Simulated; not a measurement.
# CeNi2Be2, PBEsol: a self-consistent calculation at fixed positions

Program: an electronic-structure code (development build), plane waves with its own PAW datasets. The cell is a known structure type with other elements put in, at an estimated volume. It was generated, and needn't be a real material.

## Input

Lengths are in Å, energies in eV and positions fractional. Keys for the starting density, mixing and convergence are left out.

```yaml
crystal:
  lattice:
    - [0.0, 3.808159, 0.0]
    - [3.808159, 0.0, 0.0]
    - [1.90408, 1.90408, -4.37535]
  atoms:
    - { symbol: Ce, position: [0.0, 0.0, 0.0], spin: 1, spin_axis: [0.82043, -0.5462, -0.16898] }
    - { symbol: Ni, position: [0.75, 0.25, 0.5], spin: 2, spin_axis: [-0.65704, -0.5513, -0.51417] }
    - { symbol: Ni, position: [0.25, 0.75, 0.5], spin: 2, spin_axis: [-0.55232, -0.34568, 0.75859] }
    - { symbol: Be, position: [0.375, 0.375, 0.25] }
    - { symbol: Be, position: [0.625, 0.625, 0.75] }
kpoints:
  mp_grid: { grid: [5, 5, 4], shift: [0.5, 0.5, 0.0] }
magnetization:
  noncollinear: true
  spin_orbit: false
scf:
  occupations: { method: fermi_dirac }
hamiltonian:
  pseudopotentials: { kind: paw }
  xc: pbesol
basis:
  ecutwfc: 420
```

## Result

- Free energy: -18276.6831 eV per cell, -3655.3366 eV per atom (its zero depends on the PAW datasets)
- Energy extrapolated to zero smearing: -18276.5926 eV per cell
- Valence electrons: 52
- k-points at the start of the run: 55
- Spin: spinor wavefunctions, with every site's spin moment under 0.01 μB

Electrons near each atom are the smooth valence density's integral over a sphere (radii in Å: Ce 1.40, Ni 1.38, Be 1.31). The spheres may overlap, only waves up to 11 Å⁻¹ are summed, and the values aren't ionic charges.

| Atom | Electrons |
|---|---|
| Ce 1 | 9.50 |
| Ni 2 | 17.96 |
| Ni 3 | 17.96 |
| Be 4 | 2.37 |
| Be 5 | 2.37 |

Long-wave Fourier components of the smooth valence density, as its integral over the cell times exp(-iG·r), in electrons:

| h k l | d, Å | Re | Im |
|---|---|---|---|
| 0 0 1 | 4.375 | -23.9 | 0.00 |
| 0 1 0 | 3.492 | 4.54 | 0.00 |
| 1 0 0 | 3.492 | 4.54 | 0.00 |
| 0 1 1 | 3.492 | 4.54 | 0.00 |
| 1 0 1 | 3.492 | 4.54 | 0.00 |
| 1 1 1 | 2.693 | -21.1 | 0.00 |
| 1 -1 0 | 2.693 | -21.1 | 0.00 |
| 0 1 -1 | 2.316 | 2.80 | 0.00 |
| 1 0 -1 | 2.316 | 2.80 | 0.00 |
| 0 1 2 | 2.316 | 2.80 | 0.00 |
| 1 0 2 | 2.316 | 2.80 | 0.00 |
| 1 1 0 | 2.293 | 25.6 | 0.00 |
| 1 -1 1 | 2.293 | 25.6 | 0.00 |
| 1 -1 -1 | 2.293 | 25.6 | 0.00 |

This state isn't known to be the ground state. An open f shell has many self-consistent states, and a run often ends in a higher one.
